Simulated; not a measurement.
# Si4Cd4La2, HSE06: a self-consistent calculation at fixed positions

Program: an electronic-structure code (development build), plane waves with its own PAW datasets. The cell is a known structure type with other elements put in, then strained and with its atoms displaced. It was generated, and needn't be a real material.

## Input

Lengths are in Å, energies in eV and positions fractional. Keys for the starting density, mixing and convergence are left out.

```yaml
crystal:
  lattice:
    - [-0.008993, 4.360402, -0.002631]
    - [4.456228, -0.00919, -0.002543]
    - [2.229933, 2.182283, -11.095927]
  atoms:
    - { symbol: Si, position: [0.576087, 0.37899, 0.287366] }
    - { symbol: Si, position: [0.402988, 0.623722, 0.71343] }
    - { symbol: Cd, position: [0.026456, 0.70229, 0.546659] }
    - { symbol: Cd, position: [0.029081, 0.322712, 0.424402] }
    - { symbol: Cd, position: [0.466594, 0.174871, 0.577353] }
    - { symbol: Cd, position: [0.547132, 0.851314, 0.424417] }
    - { symbol: La, position: [0.130015, 0.874436, 0.17885] }
    - { symbol: La, position: [0.854461, 0.108167, 0.827171] }
    - { symbol: Si, position: [0.751208, 0.451693, 0.061871] }
    - { symbol: Si, position: [0.291791, 0.498764, 0.935941] }
kpoints:
  mp_grid: { grid: [3, 3, 1], shift: [0, 0, 0] }
magnetization:
  spin_polarized: false
scf:
  occupations: { method: fermi_dirac }
hamiltonian:
  pseudopotentials: { kind: paw }
  xc: hse06
basis:
  ecutwfc: 420
```

## Result

The hybrid ran on the mesh above. Its free energy and density were then corrected to a 4×4×2 mesh, by adding the change that a PBE run showed between the two meshes.

- Free energy: -48086.9564 eV per cell, -4808.6956 eV per atom (its zero depends on the PAW datasets)
- Valence electrons: 118
- k-points at the start of the run: 5
- Spin: not polarised

Electrons near each atom are the smooth valence density's integral over a sphere (radii in Å: Si 1.40, Cd 1.40, La 1.40). The spheres may overlap, only waves up to 11 Å⁻¹ are summed, and the values aren't ionic charges.

| Atom | Electrons |
|---|---|
| Si 1 | 3.37 |
| Si 2 | 3.29 |
| Cd 3 | 19.13 |
| Cd 4 | 19.13 |
| Cd 5 | 19.05 |
| Cd 6 | 19.17 |
| La 7 | 8.13 |
| La 8 | 8.11 |
| Si 9 | 3.23 |
| Si 10 | 3.24 |

Long-wave Fourier components of the smooth valence density, as its integral over the cell times exp(-iG·r), in electrons:

| h k l | d, Å | Re | Im |
|---|---|---|---|
| 0 0 1 | 11.093 | -55.8 | -3.18 |
| 0 0 2 | 5.547 | 34.6 | 4.77 |
| 0 1 1 | 4.370 | 3.00 | -0.04 |
| 0 1 0 | 4.368 | 7.14 | -0.57 |
| 1 0 1 | 4.279 | 0.82 | 0.86 |
| 1 0 0 | 4.277 | 4.50 | -4.02 |
| 0 1 2 | 3.819 | 1.33 | 1.79 |
| 0 1 -1 | 3.815 | -8.34 | -2.26 |
| 1 0 2 | 3.758 | -7.75 | 1.15 |
| 1 0 -1 | 3.754 | 3.09 | 7.50 |
| 0 0 3 | 3.698 | -22.8 | -2.65 |
| 0 1 3 | 3.146 | -5.71 | -6.06 |
| 0 1 -2 | 3.143 | -5.54 | 3.56 |
| 1 -1 0 | 3.123 | -17.9 | 0.69 |

This state isn't known to be the ground state.
